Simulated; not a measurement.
# O8As4Rb4, r2SCAN: a self-consistent calculation at fixed positions

Program: an electronic-structure code (development build), plane waves with its own PAW datasets. The cell is strained, with displaced atoms. It was generated, and needn't be a real material. It carries a charge of -2 e.

## Input

Lengths are in Å, energies in eV and positions fractional. Keys for the starting density, mixing and convergence are left out.

```yaml
crystal:
  lattice:
    - [7.536647, -0.107207, 0.053129]
    - [-0.113892, 8.179946, 0.017565]
    - [0.039397, 0.01226, 5.275324]
  atoms:
    - { symbol: O, position: [0.255116, 0.054624, 0.219702] }
    - { symbol: O, position: [0.728268, 0.922357, 0.733947] }
    - { symbol: O, position: [0.262651, 0.453626, 0.775933] }
    - { symbol: O, position: [0.730011, 0.537419, 0.231711] }
    - { symbol: As, position: [0.125026, 0.859807, 0.274772] }
    - { symbol: As, position: [0.817627, 0.143525, 0.753304] }
    - { symbol: As, position: [0.123992, 0.64186, 0.744287] }
    - { symbol: As, position: [0.849579, 0.368499, 0.244166] }
    - { symbol: Rb, position: [0.363677, 0.411975, 0.240369] }
    - { symbol: Rb, position: [0.624986, 0.616362, 0.724105] }
    - { symbol: Rb, position: [0.340921, 0.109194, 0.775809] }
    - { symbol: Rb, position: [0.640565, 0.907158, 0.248021] }
    - { symbol: O, position: [0.248367, 0.735283, 0.039235] }
    - { symbol: O, position: [0.721971, 0.258832, 0.559248] }
    - { symbol: O, position: [0.745238, 0.249935, 0.958699] }
    - { symbol: O, position: [0.280063, 0.775878, 0.468317] }
kpoints:
  mp_grid: { grid: [3, 3, 4], shift: [0.5, 0.5, 0.5] }
magnetization:
  spin_polarized: false
scf:
  occupations: { method: fermi_dirac }
  lower_state_search: "off"
hamiltonian:
  pseudopotentials: { kind: paw }
  xc: r2scan
total_charge: -2
basis:
  ecutwfc: 500
```

## Result

- Free energy: -37102.5213 eV per cell, -2318.9076 eV per atom (its zero depends on the PAW datasets)
- Energy extrapolated to zero smearing: -37102.4144 eV per cell
- Valence electrons: 146
- k-points at the start of the run: 18
- Spin: not polarised

Electrons near each atom are the smooth valence density's integral over a sphere (radii in Å: O 0.95, As 1.40, Rb 1.40). The spheres may overlap, only waves up to 11 Å⁻¹ are summed, and the values aren't ionic charges.

| Atom | Electrons |
|---|---|
| O 1 | 5.68 |
| O 2 | 5.67 |
| O 3 | 5.65 |
| O 4 | 5.81 |
| As 5 | 15.12 |
| As 6 | 17.01 |
| As 7 | 14.24 |
| As 8 | 14.86 |
| Rb 9 | 7.53 |
| Rb 10 | 7.53 |
| Rb 11 | 7.54 |
| Rb 12 | 7.52 |
| O 13 | 5.72 |
| O 14 | 5.96 |
| O 15 | 6.14 |
| O 16 | 5.79 |

Long-wave Fourier components of the smooth valence density, as the integral over the cell of the density times exp(-iG·r), in electrons:

| h k l | d, Å | Re | Im |
|---|---|---|---|
| 0 1 0 | 8.177 | -1.17 | 1.29 |
| 1 0 0 | 7.534 | 9.70 | 3.21 |
| 1 -1 0 | 5.620 | -33.9 | -3.50 |
| 1 1 0 | 5.465 | 32.1 | 3.11 |
| 0 0 1 | 5.275 | 0.89 | 1.17 |
| 0 1 1 | 4.442 | 2.53 | -4.06 |
| 0 1 -1 | 4.423 | -6.32 | -5.10 |
| 1 0 1 | 4.351 | -5.65 | -3.20 |
| 1 0 -1 | 4.292 | 6.20 | 0.91 |
| 0 2 0 | 4.089 | -5.96 | 2.24 |
| 1 -1 1 | 3.861 | -27.4 | -1.96 |
| 1 -1 -1 | 3.832 | 27.3 | 4.61 |
| 1 1 1 | 3.822 | -31.9 | -1.73 |
| 1 1 -1 | 3.769 | 27.2 | 3.03 |

This state isn't known to be the ground state.
